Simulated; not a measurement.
# Ag2O4BrEr, r2SCAN: a self-consistent calculation at fixed positions

Program: an electronic-structure code (development build), plane waves with its own PAW datasets. The cell is a slab in vacuum. It was generated, and needn't be a real material.

## Input

Lengths are in Å, energies in eV and positions fractional. Keys for the starting density, mixing and convergence are left out.

```yaml
crystal:
  lattice:
    - [5.286837, 0.0, 0.0]
    - [2.596761, 8.755106, 0.0]
    - [0.0, 0.0, 19.06088315]
  atoms:
    - { symbol: Ag, position: [0.459038, 0.72324, 0.44593946] }
    - { symbol: Ag, position: [0.196953, 0.228562, 0.51022664] }
    - { symbol: O, position: [0.208431, 0.802421, 0.5207593] }
    - { symbol: O, position: [0.675792, 0.784461, 0.51777426] }
    - { symbol: O, position: [0.035019, 0.091255, 0.55404947] }
    - { symbol: O, position: [0.556515, 0.068361, 0.55406054] }
    - { symbol: Br, position: [0.630268, 0.427821, 0.54553794] }
    - { symbol: Er, position: [0.888626, 0.988667, 0.48067431], spin: 3.0 }
kpoints:
  mp_grid: { grid: [4, 2, 1], shift: [0.5, 0.0, 0.0] }
magnetization:
  spin_polarized: true
scf:
  occupations: { method: fermi_dirac }
hamiltonian:
  pseudopotentials: { kind: paw }
  xc: r2scan
efield:
  axis: 3
  dipole_correction: true
basis:
  ecutwfc: 500
```

## Result

- Free energy: -32363.1660 eV per cell, -4045.3958 eV per atom (its zero depends on the PAW datasets)
- Energy extrapolated to zero smearing: -32363.1298 eV per cell
- Valence electrons: 91
- k-points at the start of the run: 4
- Spin: collinear
- Total spin moment of the cell: about 7.0 μB

Electrons near each atom are the smooth valence density's integral over a sphere (radii in Å: Ag 1.40, O 0.95, Br 1.40, Er 1.40). The spheres may overlap, only waves up to 11 Å⁻¹ are summed, and the values aren't ionic charges. The spin moments are the program's own, from other spheres that don't overlap.

| Atom | Electrons | Spin moment, μB |
|---|---|---|
| Ag 1 | 18.25 | 0.21 |
| Ag 2 | 18.09 | 0.24 |
| O 3 | 5.49 | 0.68 |
| O 4 | 5.37 | 0.93 |
| O 5 | 5.62 | 0.57 |
| O 6 | 5.36 | 0.98 |
| Br 7 | 5.90 | 0.21 |
| Er 8 | 20.20 | 2.88 |

Long-wave Fourier components of the smooth valence density, as its integral over the cell times exp(-iG·r), in electrons:

| h k l | d, Å | Re | Im |
|---|---|---|---|
| 0 0 1 | 19.061 | -87.6 | 0.03 |
| 0 0 2 | 9.530 | 78.1 | -0.06 |
| 0 1 0 | 8.755 | 27.4 | 4.35 |
| 0 1 1 | 7.956 | -18.5 | -2.69 |
| 0 1 -1 | 7.956 | -35.2 | -4.76 |
| 0 1 2 | 6.447 | 9.89 | 0.18 |
| 0 1 -2 | 6.447 | 40.4 | 3.74 |
| 0 0 3 | 6.354 | -64.3 | 0.07 |
| 0 1 3 | 5.142 | -2.95 | 2.58 |
| 0 1 -3 | 5.142 | -42.1 | -1.43 |
| 1 0 0 | 5.069 | -0.79 | -3.54 |
| 1 1 0 | 5.054 | 10.3 | -13.0 |
| 1 0 1 | 4.898 | -0.35 | 6.37 |
| 1 0 -1 | 4.898 | -0.01 | 0.69 |

This state isn't known to be the ground state. An open f shell has many self-consistent states, and a run often ends in a higher one.
